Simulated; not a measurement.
# Sb2Eu2Ag2, a composed functional: a self-consistent calculation at fixed positions

Program: an electronic-structure code (development build), plane waves with its own PAW datasets. The cell is a slab in vacuum. It was generated, and needn't be a real material.

## Input

Lengths are in Å, energies in eV and positions fractional. Keys for the starting density, mixing and convergence are left out.

```yaml
crystal:
  lattice:
    - [4.786908, 0.0, 0.0]
    - [-0.299115, 8.823443, 0.0]
    - [0.0, 0.0, 19.67761359]
  atoms:
    - { symbol: Sb, position: [0.2453, 0.224063, 0.56803705] }
    - { symbol: Sb, position: [0.234279, 0.735626, 0.43196295] }
    - { symbol: Eu, position: [0.771067, 0.995349, 0.49988528] }
    - { symbol: Eu, position: [0.733027, 0.495838, 0.50417324] }
    - { symbol: Ag, position: [0.254515, 0.738977, 0.56165975] }
    - { symbol: Ag, position: [0.247552, 0.244325, 0.43320765] }
kpoints:
  mp_grid: { grid: [4, 2, 1], shift: [0.0, 0.0, 0.0] }
magnetization:
  spin_polarized: false
scf:
  occupations: { method: fermi_dirac }
  lower_state_search: "off"
hamiltonian:
  pseudopotentials: { kind: paw }
  xc: { exchange: { rpbe: 0.85, pbe: 0.15 }, correlation: pbesol }
efield:
  axis: 3
  dipole_correction: true
basis:
  ecutwfc: 420
```

## Result

- Free energy: -45778.3609 eV per cell, -7629.7268 eV per atom (its zero depends on the PAW datasets)
- Energy extrapolated to zero smearing: -45777.6960 eV per cell
- Valence electrons: 102
- k-points at the start of the run: 6
- Spin: not polarised

Electrons near each atom are the smooth valence density's integral over a sphere (radii in Å: Sb 1.40, Eu 1.40, Ag 1.40). The spheres may overlap, only waves up to 11 Å⁻¹ are summed, and the values aren't ionic charges.

| Atom | Electrons |
|---|---|
| Sb 1 | 13.07 |
| Sb 2 | 13.09 |
| Eu 3 | 14.64 |
| Eu 4 | 14.63 |
| Ag 5 | 18.03 |
| Ag 6 | 17.98 |

Long-wave Fourier components of the smooth valence density, as the integral over the cell of the density times exp(-iG·r), in electrons:

| h k l | d, Å | Re | Im |
|---|---|---|---|
| 0 0 1 | 19.678 | -94.8 | -0.13 |
| 0 0 2 | 9.839 | 75.4 | 0.01 |
| 0 1 0 | 8.823 | 0.41 | 0.14 |
| 0 1 1 | 8.051 | -2.85 | -0.03 |
| 0 1 -1 | 8.051 | 2.15 | -0.68 |
| 0 1 2 | 6.569 | 5.12 | 0.43 |
| 0 1 -2 | 6.569 | -4.70 | 1.38 |
| 0 0 3 | 6.559 | -49.0 | 0.53 |
| 0 1 3 | 5.264 | -6.98 | -1.22 |
| 0 1 -3 | 5.264 | 6.91 | -1.89 |
| 0 0 4 | 4.919 | 21.9 | -1.44 |
| 1 0 0 | 4.784 | 1.67 | -30.1 |
| 1 0 1 | 4.649 | -2.29 | 24.6 |
| 1 0 -1 | 4.649 | -0.76 | 25.8 |

This state isn't known to be the ground state. Spin polarisation was switched off, and a magnetic state may lie much lower.
